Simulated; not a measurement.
# ScOs3Te2, PBE: a self-consistent calculation at fixed positions

Program: an electronic-structure code (development build), plane waves with its own PAW datasets. The cell is a known structure type with other elements put in, at an estimated volume. It was generated, and needn't be a real material.

## Input

Lengths are in Å, energies in eV and positions fractional. Keys for the starting density, mixing and convergence are left out.

```yaml
crystal:
  lattice:
    - [6.058888, 0.0, 0.0]
    - [-3.029444, 5.247154, 0.0]
    - [0.0, 0.0, 3.689366]
  atoms:
    - { symbol: Sc, position: [0.0, 0.0, 0.0] }
    - { symbol: Os, position: [0.5, 0.0, 0.5] }
    - { symbol: Os, position: [0.5, 0.5, 0.5] }
    - { symbol: Os, position: [0.0, 0.5, 0.5] }
    - { symbol: Te, position: [0.3333, 0.6667, 0.0] }
    - { symbol: Te, position: [0.6666, 0.3333, 0.0] }
kpoints:
  mp_grid: { grid: [4, 4, 5], shift: [0.0, 0.0, 0.5] }
magnetization:
  spin_polarized: false
scf:
  occupations: { method: fermi_dirac }
  lower_state_search: "off"
hamiltonian:
  pseudopotentials: { kind: paw }
  xc: pbe
basis:
  ecutwfc: 420
```

## Result

- Free energy: -50244.3279 eV per cell, -8374.0547 eV per atom (its zero depends on the PAW datasets)
- Energy extrapolated to zero smearing: -50244.2617 eV per cell
- Valence electrons: 91
- k-points at the start of the run: 21
- Spin: not polarised

Electrons near each atom are the smooth valence density's integral over a sphere (radii in Å: Sc 1.40, Os 1.40, Te 1.40). The spheres may overlap, only waves up to 11 Å⁻¹ are summed, and the values aren't ionic charges.

| Atom | Electrons |
|---|---|
| Sc 1 | 9.16 |
| Os 2 | 15.10 |
| Os 3 | 15.10 |
| Os 4 | 15.10 |
| Te 5 | 14.73 |
| Te 6 | 14.73 |

Long-wave Fourier components of the smooth valence density, as its integral over the cell times exp(-iG·r), in electrons:

| h k l | d, Å | Re | Im |
|---|---|---|---|
| 0 1 0 | 5.247 | -17.4 | 0.00 |
| 1 0 0 | 5.247 | -17.4 | 0.00 |
| 1 -1 0 | 5.247 | -17.4 | 0.00 |
| 0 0 1 | 3.689 | -3.84 | 0.00 |
| 1 1 0 | 3.029 | 15.7 | 0.01 |
| 1 -2 0 | 3.029 | 15.7 | 0.01 |
| 2 -1 0 | 3.029 | 15.7 | 0.01 |
| 0 1 1 | 3.018 | 5.97 | 0.00 |
| 0 1 -1 | 3.018 | 5.97 | 0.00 |
| 1 0 1 | 3.018 | 5.97 | 0.00 |
| 1 0 -1 | 3.018 | 5.97 | 0.00 |
| 1 -1 1 | 3.018 | 5.97 | 0.00 |
| 1 -1 -1 | 3.018 | 5.97 | 0.00 |
| 0 2 0 | 2.624 | 20.7 | 0.00 |

This state isn't known to be the ground state.
